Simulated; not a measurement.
# Ge4Ru4Tb2, PBE +U: a self-consistent calculation at fixed positions

Program: an electronic-structure code (development build), plane waves with its own PAW datasets. The cell is strained, with displaced atoms. It was generated, and needn't be a real material.

## Input

Lengths are in Å, energies in eV and positions fractional. Keys for the starting density, mixing and convergence are left out.

```yaml
crystal:
  lattice:
    - [-2.170613, 2.120801, 4.983672]
    - [4.345457, 0.039203, -0.014995]
    - [2.249019, 6.491674, -5.005482]
  atoms:
    - { symbol: Ge, position: [0.043788, 0.338077, 0.312194], spin: 0.0 }
    - { symbol: Ge, position: [0.582698, 0.315358, 0.816656], spin: 0.0 }
    - { symbol: Ge, position: [0.415164, 0.648114, 0.183322], spin: 0.0 }
    - { symbol: Ge, position: [0.98952, 0.617101, 0.690639], spin: 0.0 }
    - { symbol: Ru, position: [0.088497, 0.190948, 0.610162], spin: 2.0 }
    - { symbol: Ru, position: [0.628655, 0.31054, 0.140682], spin: 2.0 }
    - { symbol: Ru, position: [0.394963, 0.788307, 0.894638], spin: 2.0 }
    - { symbol: Ru, position: [0.892496, 0.765797, 0.401697], spin: 2.0 }
    - { symbol: Tb, position: [0.977052, 0.919301, 0.016275], spin: 6.0 }
    - { symbol: Tb, position: [0.505733, 0.955246, 0.52357], spin: 6.0 }
kpoints:
  mp_grid: { grid: [4, 5, 3], shift: [0.5, 0.5, 0.0] }
magnetization:
  spin_polarized: true
scf:
  occupations: { method: fermi_dirac }
hamiltonian:
  pseudopotentials: { kind: paw }
  xc: pbe
  hubbard:
    projectors: all-electron-ortho-atomic
    sites: [{ species: Tb, l: f, u_eff: 6.24 }]
basis:
  ecutwfc: 420
```

## Result

- Free energy: -60584.7079 eV per cell, -6058.4708 eV per atom (its zero depends on the PAW datasets)
- Energy extrapolated to zero smearing: -60584.6129 eV per cell
- Valence electrons: 158
- k-points at the start of the run: 30
- Spin: collinear
- Total spin moment of the cell: about 12.2 μB

Electrons near each atom are the smooth valence density's integral over a sphere (radii in Å: Ge 1.40, Ru 1.40, Tb 1.40). The spheres may overlap, only waves up to 11 Å⁻¹ are summed, and the values aren't ionic charges. The spin moments are the program's own, from other spheres that don't overlap.

| Atom | Electrons | Spin moment, μB |
|---|---|---|
| Ge 1 | 13.57 | 0.00 |
| Ge 2 | 13.38 | 0.00 |
| Ge 3 | 13.36 | 0.00 |
| Ge 4 | 13.65 | 0.00 |
| Ru 5 | 15.38 | -0.03 |
| Ru 6 | 15.23 | -0.03 |
| Ru 7 | 15.46 | -0.02 |
| Ru 8 | 15.34 | -0.04 |
| Tb 9 | 16.65 | 6.05 |
| Tb 10 | 16.59 | 6.08 |

Long-wave Fourier components of the smooth valence density, as its integral over the cell times exp(-iG·r), in electrons:

| h k l | d, Å | Re | Im |
|---|---|---|---|
| 0 0 1 | 7.919 | -1.40 | -0.60 |
| 1 0 0 | 5.247 | 4.69 | 2.98 |
| 1 0 -1 | 4.981 | -25.2 | 2.41 |
| 1 -1 -1 | 3.993 | -8.83 | 0.53 |
| 0 1 0 | 3.973 | 4.09 | 8.58 |
| 0 0 2 | 3.960 | 2.47 | -7.10 |
| 1 0 1 | 3.945 | -10.8 | -0.63 |
| 0 1 1 | 3.829 | -4.97 | 11.8 |
| 1 -1 0 | 3.784 | -7.29 | -2.63 |
| 1 0 -2 | 3.624 | 4.16 | 2.85 |
| 1 -1 -2 | 3.381 | 9.30 | 2.83 |
| 0 1 -1 | 3.326 | -4.87 | -3.07 |
| 0 1 2 | 3.086 | 26.9 | 17.1 |
| 1 -1 1 | 3.031 | 18.2 | -17.4 |

This state isn't known to be the ground state. An open f shell has many self-consistent states, and a run often ends in a higher one.
